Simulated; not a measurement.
# Na3Ta, PBE: a self-consistent calculation at fixed positions

Program: an electronic-structure code (development build), plane waves with its own PAW datasets. The cell is a known structure type with other elements put in, at an estimated volume. It was generated, and needn't be a real material.

## Input

Lengths are in Å, energies in eV and positions fractional. Keys for the starting density, mixing and convergence are left out.

```yaml
crystal:
  lattice:
    - [0.0, 4.27007, 0.0]
    - [4.27007, 0.0, 0.0]
    - [2.135035, 2.135035, -4.390028]
  atoms:
    - { symbol: Na, position: [0.75, 0.25, 0.5] }
    - { symbol: Na, position: [0.25, 0.75, 0.5] }
    - { symbol: Ta, position: [0.0, 0.0, 0.0] }
    - { symbol: Na, position: [0.5, 0.5, 0.0] }
kpoints:
  mp_grid: { grid: [5, 5, 4], shift: [0.0, 0.0, 0.5] }
magnetization:
  spin_polarized: false
scf:
  occupations: { method: fermi_dirac, width: 0.0229 }
  lower_state_search: "off"
hamiltonian:
  pseudopotentials: { kind: paw }
  xc: pbe
basis:
  ecutwfc: 420
```

## Result

- Free energy: -14385.3546 eV per cell, -3596.3386 eV per atom (its zero depends on the PAW datasets)
- Energy extrapolated to zero smearing: -14385.3488 eV per cell
- Valence electrons: 40
- k-points at the start of the run: 30
- Spin: not polarised

Electrons near each atom are the smooth valence density's integral over a sphere (radii in Å: Na 1.40, Ta 1.40). The spheres may overlap, only waves up to 11 Å⁻¹ are summed, and the values aren't ionic charges.

| Atom | Electrons |
|---|---|
| Na 1 | 8.54 |
| Na 2 | 8.54 |
| Ta 3 | 10.94 |
| Na 4 | 8.55 |

Long-wave Fourier components of the smooth valence density, as its integral over the cell times exp(-iG·r), in electrons:

| h k l | d, Å | Re | Im |
|---|---|---|---|
| 0 0 1 | 4.390 | 1.62 | 0.00 |
| 0 1 0 | 3.840 | 1.00 | 0.00 |
| 0 1 1 | 3.840 | 1.00 | 0.00 |
| 1 0 0 | 3.840 | 1.00 | 0.00 |
| 1 0 1 | 3.840 | 1.00 | 0.00 |
| 1 1 1 | 3.019 | -0.21 | 0.00 |
| 1 -1 0 | 3.019 | -0.22 | 0.00 |
| 1 1 0 | 2.488 | 23.2 | 0.00 |
| 1 1 2 | 2.488 | 23.3 | 0.00 |
| 1 -1 1 | 2.488 | 23.3 | 0.00 |
| 1 -1 -1 | 2.488 | 23.3 | 0.00 |
| 0 1 2 | 2.414 | -1.17 | 0.00 |
| 0 1 -1 | 2.414 | -1.18 | 0.00 |
| 1 0 2 | 2.414 | -1.17 | 0.00 |

This state isn't known to be the ground state.
